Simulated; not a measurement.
# Cu2Ti2C4O12, PBE +U: a self-consistent calculation at fixed positions

Program: an electronic-structure code (development build), plane waves with its own PAW datasets. The cell is a known structure type with other elements put in, at an estimated volume. It was generated, and needn't be a real material.

## Input

Lengths are in Å, energies in eV and positions fractional. Keys for the starting density, mixing and convergence are left out.

```yaml
crystal:
  lattice:
    - [0.0, 7.80205348, 0.0]
    - [-2.25226013, 1.30034225, 4.91628402]
    - [2.25226013, 1.30034225, 4.91628402]
  atoms:
    - { symbol: Cu, position: [0.0, 0.0, 0.0], spin: 1.0 }
    - { symbol: Cu, position: [0.5, 0.5, 0.5], spin: 1.0 }
    - { symbol: Ti, position: [0.25, 0.25, 0.25], spin: 1.0 }
    - { symbol: Ti, position: [0.75, 0.75, 0.75], spin: 1.0 }
    - { symbol: C, position: [0.37825, 0.86525, 0.86525] }
    - { symbol: C, position: [0.87825, 0.36525, 0.36525] }
    - { symbol: C, position: [0.12175, 0.63475, 0.63475] }
    - { symbol: C, position: [0.62175, 0.13475, 0.13475] }
    - { symbol: O, position: [0.34565, 0.42055, 0.41615] }
    - { symbol: O, position: [0.84565, 0.92055, 0.91615] }
    - { symbol: O, position: [0.1169, 0.6449, 0.1918] }
    - { symbol: O, position: [0.6169, 0.1449, 0.6918] }
    - { symbol: O, position: [0.1191, 0.1896, 0.6471] }
    - { symbol: O, position: [0.6191, 0.6896, 0.1471] }
    - { symbol: O, position: [0.15435, 0.07945, 0.08385] }
    - { symbol: O, position: [0.65435, 0.57945, 0.58385] }
    - { symbol: O, position: [0.3831, 0.8551, 0.3082] }
    - { symbol: O, position: [0.8831, 0.3551, 0.8082] }
    - { symbol: O, position: [0.3809, 0.3104, 0.8529] }
    - { symbol: O, position: [0.8809, 0.8104, 0.3529] }
kpoints:
  mp_grid: { grid: [3, 5, 5], shift: [0.0, 0.5, 0.5] }
magnetization:
  spin_polarized: true
scf:
  occupations: { method: fermi_dirac }
hamiltonian:
  pseudopotentials: { kind: paw }
  xc: pbe
  hubbard:
    projectors: all-electron-ortho-atomic
    sites:
      - { species: Cu, l: d, u_eff: 1.73 }
      - { species: Ti, l: d, u_eff: 2.87 }
basis:
  ecutwfc: 420
```

## Result

- Free energy: -25993.7333 eV per cell, -1299.6867 eV per atom (its zero depends on the PAW datasets)
- Energy extrapolated to zero smearing: -25993.5931 eV per cell
- Valence electrons: 150
- k-points at the start of the run: 38 (the crystal's symmetry wasn't imposed)
- Spin: collinear
- Total spin moment of the cell: about 0.0 μB

Electrons near each atom are the smooth valence density's integral over a sphere (radii in Å: Cu 1.40, Ti 1.40, C 1.06, O 0.95). The spheres may overlap, only waves up to 11 Å⁻¹ are summed, and the values aren't ionic charges. The spin moments are the program's own, from other spheres that don't overlap.

| Atom | Electrons | Spin moment, μB |
|---|---|---|
| Cu 1 | 24.50 | 0.00 |
| Cu 2 | 24.50 | 0.00 |
| Ti 3 | 11.29 | 0.00 |
| Ti 4 | 11.29 | 0.00 |
| C 5 | 2.94 | 0.14 |
| C 6 | 2.94 | 0.14 |
| C 7 | 2.94 | -0.14 |
| C 8 | 2.94 | -0.14 |
| O 9 | 5.73 | -0.01 |
| O 10 | 5.73 | -0.01 |
| O 11 | 5.73 | -0.01 |
| O 12 | 5.73 | -0.01 |
| O 13 | 5.73 | -0.01 |
| O 14 | 5.73 | -0.01 |
| O 15 | 5.73 | 0.01 |
| O 16 | 5.73 | 0.01 |
| O 17 | 5.73 | 0.01 |
| O 18 | 5.73 | 0.01 |
| O 19 | 5.73 | 0.01 |
| O 20 | 5.73 | 0.01 |

Long-wave Fourier components of the smooth valence density, as its integral over the cell times exp(-iG·r), in electrons:

| h k l | d, Å | Re | Im |
|---|---|---|---|
| 0 1 1 | 4.916 | 46.4 | 0.00 |
| 1 0 1 | 3.771 | 11.4 | 0.00 |
| 1 1 0 | 3.771 | 11.4 | 0.00 |
| 2 0 0 | 3.771 | 11.4 | 0.00 |
| 1 0 -1 | 3.448 | 51.6 | 0.00 |
| 1 -1 0 | 3.448 | 51.6 | 0.00 |
| 2 1 1 | 3.448 | 51.6 | 0.00 |
| 1 1 2 | 2.680 | 30.5 | 0.00 |
| 1 2 1 | 2.680 | 30.5 | 0.00 |
| 2 -1 -1 | 2.680 | 30.5 | 0.00 |
| 0 2 2 | 2.458 | 10.4 | 0.00 |
| 1 -2 -1 | 2.353 | 29.7 | 0.00 |
| 1 -1 -2 | 2.353 | 29.7 | 0.00 |
| 2 2 2 | 2.353 | 29.7 | 0.00 |

This state isn't known to be the ground state.
